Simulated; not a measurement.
# SNCBH, r2SCAN: a self-consistent calculation at fixed positions

Program: an electronic-structure code (development build), plane waves with its own PAW datasets. The system is an isolated atom, molecule or cluster in a periodic box.

## Input

Lengths are in Å, energies in eV and positions fractional. Keys for the starting density, mixing and convergence are left out.

```yaml
crystal:
  lattice:
    - [12.344723, 0.0, 0.0]
    - [0.0, 9.745319, 0.0]
    - [0.0, 0.0, 10.95946]
  atoms:
    - { symbol: S, position: [0.365640679, 0.438688426, 0.400586231] }
    - { symbol: "N", position: [0.433835353, 0.561311574, 0.443599452] }
    - { symbol: C, position: [0.540192455, 0.539329011, 0.50105344] }
    - { symbol: B, position: [0.634359321, 0.519265631, 0.428285798], spin: 1.0 }
    - { symbol: H, position: [0.5482998, 0.537589221, 0.599413769] }
kpoints:
  mp_grid: { grid: [1, 1, 1], shift: [0.0, 0.0, 0.0] }
magnetization:
  spin_polarized: true
scf:
  occupations: { method: gaussian, width: 0.0177 }
hamiltonian:
  pseudopotentials: { kind: paw }
  xc: r2scan
basis:
  ecutwfc: 500
```

## Result

- Free energy: -1707.1950 eV per cell, -341.4390 eV per atom (its zero depends on the PAW datasets)
- Energy extrapolated to zero smearing: -1707.1950 eV per cell
- Valence electrons: 19
- k-points at the start of the run: 1
- Spin: collinear
- Total spin moment of the cell: about 1.0 μB

Electrons near each atom are the smooth valence density's integral over a sphere (radii in Å: S 1.32, N 1.02, C 1.06, B 1.15, H 0.66). The spheres may overlap, only waves up to 11 Å⁻¹ are summed, and the values aren't ionic charges. The spin moments are the program's own, from other spheres that don't overlap.

| Atom | Electrons | Spin moment, μB |
|---|---|---|
| S 1 | 5.82 | 0.00 |
| N 2 | 5.17 | 0.04 |
| C 3 | 4.47 | 0.01 |
| B 4 | 2.72 | 0.20 |
| H 5 | 0.85 | 0.00 |

Long-wave Fourier components of the smooth valence density, as its integral over the cell times exp(-iG·r), in electrons:

| h k l | d, Å | Re | Im |
|---|---|---|---|
| 1 0 0 | 12.345 | -14.8 | -2.89 |
| 0 0 1 | 10.960 | -16.3 | -5.65 |
| 0 1 0 | 9.745 | -16.8 | 1.24 |
| 1 0 1 | 8.196 | 10.6 | 5.91 |
| 1 0 -1 | 8.196 | 15.2 | -1.71 |
| 1 1 0 | 7.649 | 11.9 | 0.78 |
| 1 -1 0 | 7.649 | 14.3 | 3.94 |
| 0 1 1 | 7.283 | 13.9 | 3.46 |
| 0 1 -1 | 7.283 | 14.9 | -6.33 |
| 1 1 1 | 6.272 | -8.39 | -2.76 |
| 1 1 -1 | 6.272 | -12.7 | 2.66 |
| 1 -1 1 | 6.272 | -10.5 | -7.19 |
| 1 -1 -1 | 6.272 | -14.1 | 0.53 |
| 2 0 0 | 6.172 | 6.00 | 3.59 |

This state isn't known to be the ground state.
